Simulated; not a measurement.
# WIS2, a composed functional: a self-consistent calculation at fixed positions

Program: an electronic-structure code (development build), plane waves with its own PAW datasets. The system is an isolated atom, molecule or cluster in a periodic box.

## Input

Lengths are in Å, energies in eV and positions fractional. Keys for the starting density, mixing and convergence are left out.

```yaml
crystal:
  lattice:
    - [16.03259, 0.0, 0.0]
    - [0.0, 16.03259, 0.0]
    - [0.0, 0.0, 16.03259]
  atoms:
    - { symbol: W, position: [0.5, 0.5, 0.5] }
    - { symbol: I, position: [0.672491401, 0.5, 0.570862368] }
    - { symbol: S, position: [0.429398456, 0.622285461, 0.558008602] }
    - { symbol: S, position: [0.429398456, 0.377714539, 0.558008602] }
kpoints:
  mp_grid: { grid: [1, 1, 1], shift: [0, 0, 0] }
magnetization:
  spin_polarized: false
scf:
  occupations: { method: fermi_dirac }
hamiltonian:
  pseudopotentials: { kind: paw }
  xc:
    exchange: pbe
    correlation: pbe
    exx: { coeff: 0.155, omega: 0.269 }
basis:
  ecutwfc: 420
```

## Result

- Free energy: -19700.9203 eV per cell, -4925.2301 eV per atom (its zero depends on the PAW datasets)
- Valence electrons: 43
- k-points at the start of the run: 1
- Spin: not polarised

Electrons near each atom are the smooth valence density's integral over a sphere (radii in Å: W 1.40, I 1.40, S 1.32). The spheres may overlap, only waves up to 11 Å⁻¹ are summed, and the values aren't ionic charges.

| Atom | Electrons |
|---|---|
| W 1 | 11.83 |
| I 2 | 14.98 |
| S 3 | 5.02 |
| S 4 | 5.02 |

Long-wave Fourier components of the smooth valence density, as its integral over the cell times exp(-iG·r), in electrons:

| h k l | d, Å | Re | Im |
|---|---|---|---|
| 0 0 1 | 16.033 | -39.5 | 11.5 |
| 0 1 0 | 16.033 | -38.5 | 0.00 |
| 1 0 0 | 16.033 | -31.9 | 9.64 |
| 0 1 1 | 11.337 | 35.4 | -10.1 |
| 0 1 -1 | 11.337 | 35.4 | 10.1 |
| 1 0 1 | 11.337 | 25.1 | -15.5 |
| 1 0 -1 | 11.337 | 34.0 | -1.31 |
| 1 1 0 | 11.337 | 28.1 | -10.8 |
| 1 -1 0 | 11.337 | 28.1 | -10.8 |
| 1 1 1 | 9.256 | -21.3 | 15.4 |
| 1 1 -1 | 9.256 | -31.0 | 3.57 |
| 1 -1 1 | 9.256 | -21.3 | 15.4 |
| 1 -1 -1 | 9.256 | -31.0 | 3.57 |
| 0 0 2 | 8.016 | 30.3 | -19.5 |

This state isn't known to be the ground state.
